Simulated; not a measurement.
# Tl4CdIn2, PBE: a self-consistent calculation at fixed positions

Program: an electronic-structure code (development build), plane waves with its own PAW datasets. The cell is a known structure type with other elements put in, at an estimated volume. It was generated, and needn't be a real material.

## Input

Lengths are in Å, energies in eV and positions fractional. Keys for the starting density, mixing and convergence are left out.

```yaml
crystal:
  lattice:
    - [0.0, 6.100492, 0.0]
    - [6.100492, 0.0, 0.0]
    - [3.050246, 3.050246, -6.195891]
  atoms:
    - { symbol: Tl, position: [0.375, 0.375, 0.75] }
    - { symbol: Tl, position: [0.625, 0.125, 0.25] }
    - { symbol: Tl, position: [0.875, 0.875, 0.75] }
    - { symbol: Tl, position: [0.125, 0.625, 0.25] }
    - { symbol: Cd, position: [0.0, 0.0, 0.0] }
    - { symbol: In, position: [0.75, 0.25, 0.5] }
    - { symbol: In, position: [0.5, 0.5, 0.0] }
kpoints:
  mp_grid: { grid: [4, 4, 3], shift: [0.0, 0.0, 0.5] }
magnetization:
  spin_polarized: false
scf:
  occupations: { method: fermi_dirac, width: 0.0244 }
  lower_state_search: "off"
hamiltonian:
  pseudopotentials: { kind: paw }
  xc: pbe
basis:
  ecutwfc: 420
```

## Result

- Free energy: -65221.5492 eV per cell, -9317.3642 eV per atom (its zero depends on the PAW datasets)
- Energy extrapolated to zero smearing: -65221.5472 eV per cell
- Valence electrons: 98
- k-points at the start of the run: 26
- Spin: not polarised

Electrons near each atom are the smooth valence density's integral over a sphere (radii in Å: Tl 1.40, Cd 1.40, In 1.40). The spheres may overlap, only waves up to 11 Å⁻¹ are summed, and the values aren't ionic charges.

| Atom | Electrons |
|---|---|
| Tl 1 | 11.42 |
| Tl 2 | 11.42 |
| Tl 3 | 11.42 |
| Tl 4 | 11.42 |
| Cd 5 | 18.95 |
| In 6 | 11.70 |
| In 7 | 11.69 |

Long-wave Fourier components of the smooth valence density, as its integral over the cell times exp(-iG·r), in electrons:

| h k l | d, Å | Re | Im |
|---|---|---|---|
| 0 0 1 | 6.196 | 18.0 | 0.00 |
| 0 1 0 | 5.473 | 6.72 | -10.8 |
| 0 1 1 | 5.473 | 6.71 | 10.8 |
| 1 0 0 | 5.473 | 6.71 | 10.8 |
| 1 0 1 | 5.473 | 6.71 | -10.8 |
| 1 1 1 | 4.314 | 16.3 | 0.00 |
| 1 -1 0 | 4.314 | 16.3 | 0.00 |
| 1 1 0 | 3.540 | 32.0 | 32.2 |
| 1 1 2 | 3.540 | 31.9 | -32.2 |
| 1 -1 1 | 3.540 | 31.9 | 32.2 |
| 1 -1 -1 | 3.540 | 31.9 | -32.2 |
| 0 1 2 | 3.420 | 6.15 | -8.46 |
| 0 1 -1 | 3.420 | 6.17 | 8.47 |
| 1 0 2 | 3.420 | 6.16 | 8.46 |

This state isn't known to be the ground state.
